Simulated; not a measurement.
# O6V4, PBE: a self-consistent calculation at fixed positions

Program: an electronic-structure code (development build), plane waves with its own PAW datasets. The cell matches entry 1539770 of the Crystallography Open Database, at 1.000 times its volume per atom.

## Input

Lengths are in Å, energies in eV and positions fractional. Keys for the starting density, mixing and convergence are left out.

```yaml
crystal:
  lattice:
    - [4.3, 2.501, 0.0]
    - [4.3, -2.501, 0.0]
    - [5.57146, 0.0, -4.64691]
  atoms:
    - { symbol: O, position: [0.193, 0.503, 0.245] }
    - { symbol: O, position: [0.497, 0.807, 0.255] }
    - { symbol: O, position: [0.807, 0.497, 0.755] }
    - { symbol: O, position: [0.503, 0.193, 0.745] }
    - { symbol: O, position: [0.191, 0.809, 0.75] }
    - { symbol: O, position: [0.809, 0.191, 0.25] }
    - { symbol: V, position: [0.7717, 0.7701, 0.9553] }
    - { symbol: V, position: [0.2299, 0.2283, 0.5447] }
    - { symbol: V, position: [0.2283, 0.2299, 0.0447] }
    - { symbol: V, position: [0.7701, 0.7717, 0.4553] }
kpoints:
  mp_grid: { grid: [5, 5, 4], shift: [0.0, 0.0, 0.0] }
magnetization:
  spin_polarized: false
scf:
  occupations: { method: gaussian, width: 0.0159 }
  lower_state_search: "off"
hamiltonian:
  pseudopotentials: { kind: paw }
  xc: pbe
basis:
  ecutwfc: 420
```

## Result

- Free energy: -15051.9158 eV per cell, -1505.1916 eV per atom (its zero depends on the PAW datasets)
- Energy extrapolated to zero smearing: -15051.9150 eV per cell
- Valence electrons: 88
- k-points at the start of the run: 33
- Spin: not polarised

Electrons near each atom are the smooth valence density's integral over a sphere (radii in Å: O 0.95, V 1.40). The spheres may overlap, only waves up to 11 Å⁻¹ are summed, and the values aren't ionic charges.

| Atom | Electrons |
|---|---|
| O 1 | 5.74 |
| O 2 | 5.74 |
| O 3 | 5.74 |
| O 4 | 5.74 |
| O 5 | 6.23 |
| O 6 | 6.23 |
| V 7 | 14.33 |
| V 8 | 14.33 |
| V 9 | 14.33 |
| V 10 | 14.33 |

Long-wave Fourier components of the smooth valence density, as its integral over the cell times exp(-iG·r), in electrons:

| h k l | d, Å | Re | Im |
|---|---|---|---|
| 1 0 1 | 4.109 | 0.21 | 0.00 |
| 0 1 1 | 4.109 | -0.21 | 0.00 |
| 1 0 0 | 3.703 | 2.14 | 0.00 |
| 0 1 0 | 3.703 | 2.14 | 0.00 |
| 1 1 2 | 3.603 | -37.8 | 0.00 |
| 1 1 0 | 2.754 | -27.4 | 0.00 |
| 0 1 2 | 2.690 | -10.9 | 0.00 |
| 1 0 2 | 2.690 | -10.9 | 0.00 |
| 1 -1 0 | 2.501 | 17.3 | 0.00 |
| 2 1 2 | 2.486 | -6.77 | 0.00 |
| 1 2 2 | 2.486 | -6.77 | 0.00 |
| 0 1 -1 | 2.362 | -0.59 | 0.00 |
| 1 0 -1 | 2.362 | 0.59 | 0.00 |
| 0 0 2 | 2.324 | 1.15 | 0.00 |

This state isn't known to be the ground state.
